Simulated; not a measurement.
# AsH3, a composed functional: a self-consistent calculation at fixed positions

Program: an electronic-structure code (development build), plane waves with its own PAW datasets. The system is an isolated atom, molecule or cluster in a periodic box.

## Input

Lengths are in Å, energies in eV and positions fractional. Keys for the starting density, mixing and convergence are left out.

```yaml
crystal:
  lattice:
    - [12.507302, 0.0, 0.0]
    - [0.0, 12.980781, 0.0]
    - [0.0, 0.0, 13.454106]
  atoms:
    - { symbol: As, position: [0.551596518, 0.509515849, 0.504627838] }
    - { symbol: H, position: [0.535427275, 0.437485663, 0.416848045] }
    - { symbol: H, position: [0.519502364, 0.432047802, 0.583151955] }
    - { symbol: H, position: [0.448403482, 0.567952198, 0.504294841] }
kpoints:
  mp_grid: { grid: [1, 1, 1], shift: [0.0, 0.0, 0.0] }
magnetization:
  spin_polarized: false
scf:
  occupations: { method: methfessel_paxton, width: 0.0749 }
  lower_state_search: "off"
hamiltonian:
  pseudopotentials: { kind: paw }
  xc: { exchange: r2scan, correlation: pbe }
basis:
  ecutwfc: 500
```

## Result

- Free energy: -4911.7638 eV per cell, -1227.9409 eV per atom (its zero depends on the PAW datasets)
- Energy extrapolated to zero smearing: -4911.7638 eV per cell
- Valence electrons: 18
- k-points at the start of the run: 1
- Spin: not polarised

Electrons near each atom are the smooth valence density's integral over a sphere (radii in Å: As 1.40, H 0.66). The spheres may overlap, only waves up to 11 Å⁻¹ are summed, and the values aren't ionic charges.

| Atom | Electrons |
|---|---|
| As 1 | 14.51 |
| H 2 | 0.70 |
| H 3 | 0.71 |
| H 4 | 0.72 |

Long-wave Fourier components of the smooth valence density, as its integral over the cell times exp(-iG·r), in electrons:

| h k l | d, Å | Re | Im |
|---|---|---|---|
| 0 0 1 | 13.454 | -17.3 | 0.46 |
| 0 1 0 | 12.981 | -17.3 | 0.52 |
| 1 0 0 | 12.507 | -16.6 | 4.70 |
| 0 1 1 | 9.342 | 16.6 | -1.05 |
| 0 1 -1 | 9.342 | 16.7 | -0.17 |
| 1 0 1 | 9.160 | 15.9 | -4.98 |
| 1 0 -1 | 9.160 | 16.1 | -4.12 |
| 1 1 0 | 9.007 | 15.9 | -5.01 |
| 1 -1 0 | 9.007 | 16.0 | -4.14 |
| 1 1 1 | 7.484 | -15.2 | 5.34 |
| 1 1 -1 | 7.484 | -15.4 | 4.57 |
| 1 -1 1 | 7.484 | -15.4 | 4.34 |
| 1 -1 -1 | 7.484 | -15.6 | 3.49 |
| 0 0 2 | 6.727 | 15.5 | -0.86 |

This state isn't known to be the ground state.
